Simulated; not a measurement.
# Ni12Zn4, PBE: a self-consistent calculation at fixed positions

Program: an electronic-structure code (development build), plane waves with its own PAW datasets. The cell is a slab in vacuum. It was generated, and needn't be a real material.

## Input

Lengths are in Å, energies in eV and positions fractional. Keys for the starting density, mixing and convergence are left out.

```yaml
crystal:
  lattice:
    - [5.145881, 0.0, 0.0]
    - [2.622929, -6.11697, 0.0]
    - [0.0, 0.0, 16.537965]
  atoms:
    - { symbol: Ni, position: [0.918632, 0.690689, 0.071346] }
    - { symbol: Ni, position: [0.146609, 0.226997, 0.255293] }
    - { symbol: Ni, position: [0.789497, 0.04723, 0.028623] }
    - { symbol: Ni, position: [0.999605, 0.592423, 0.211268] }
    - { symbol: Ni, position: [0.029659, 0.924122, 0.14866] }
    - { symbol: Ni, position: [0.246658, 0.520137, 0.315007] }
    - { symbol: Ni, position: [0.213527, 0.078985, 0.027311] }
    - { symbol: Ni, position: [0.40206, 0.628159, 0.212288] }
    - { symbol: Ni, position: [0.355746, 0.700574, 0.060271] }
    - { symbol: Ni, position: [0.635439, 0.21276, 0.244501] }
    - { symbol: Ni, position: [0.331094, 0.363293, 0.116178] }
    - { symbol: Ni, position: [0.556926, 0.93528, 0.306098] }
    - { symbol: Zn, position: [0.526678, 0.940229, 0.144526] }
    - { symbol: Zn, position: [0.709557, 0.512193, 0.331874] }
    - { symbol: Zn, position: [0.805225, 0.369483, 0.111643] }
    - { symbol: Zn, position: [0.033843, 0.915924, 0.301326] }
kpoints:
  mp_grid: { grid: [4, 3, 1], shift: [0.0, 0.0, 0.0] }
magnetization:
  spin_polarized: false
scf:
  occupations: { method: fermi_dirac }
  lower_state_search: "off"
hamiltonian:
  pseudopotentials: { kind: paw }
  xc: pbe
basis:
  ecutwfc: 420
```

## Result

- Free energy: -83344.6558 eV per cell, -5209.0410 eV per atom (its zero depends on the PAW datasets)
- Energy extrapolated to zero smearing: -83344.1983 eV per cell
- Valence electrons: 264
- k-points at the start of the run: 7
- Spin: not polarised

Electrons near each atom are the smooth valence density's integral over a sphere (radii in Å: Ni 1.38, Zn 1.40). The spheres may overlap, only waves up to 11 Å⁻¹ are summed, and the values aren't ionic charges.

| Atom | Electrons |
|---|---|
| Ni 1 | 17.82 |
| Ni 2 | 17.64 |
| Ni 3 | 17.52 |
| Ni 4 | 18.15 |
| Ni 5 | 17.98 |
| Ni 6 | 18.00 |
| Ni 7 | 17.46 |
| Ni 8 | 18.09 |
| Ni 9 | 17.66 |
| Ni 10 | 17.75 |
| Ni 11 | 17.65 |
| Ni 12 | 17.47 |
| Zn 13 | 11.56 |
| Zn 14 | 11.25 |
| Zn 15 | 11.41 |
| Zn 16 | 11.47 |

Long-wave Fourier components of the smooth valence density, as its integral over the cell times exp(-iG·r), in electrons:

| h k l | d, Å | Re | Im |
|---|---|---|---|
| 0 0 1 | 16.538 | 93.5 | -188 |
| 0 0 2 | 8.269 | -53.2 | -68.8 |
| 0 1 0 | 6.117 | 4.17 | 13.1 |
| 0 1 1 | 5.737 | 26.4 | 18.4 |
| 0 1 -1 | 5.737 | 10.6 | -3.58 |
| 0 0 3 | 5.513 | 26.1 | -2.35 |
| 0 1 2 | 4.918 | 34.3 | 3.70 |
| 0 1 -2 | 4.918 | 16.0 | 7.84 |
| 1 1 0 | 4.757 | 8.78 | 26.8 |
| 1 0 0 | 4.729 | 7.78 | -22.9 |
| 1 1 1 | 4.572 | 34.5 | 5.57 |
| 1 1 -1 | 4.572 | -12.3 | 10.3 |
| 1 0 1 | 4.547 | -3.68 | -10.4 |
| 1 0 -1 | 4.547 | 31.5 | -8.59 |

This state isn't known to be the ground state.
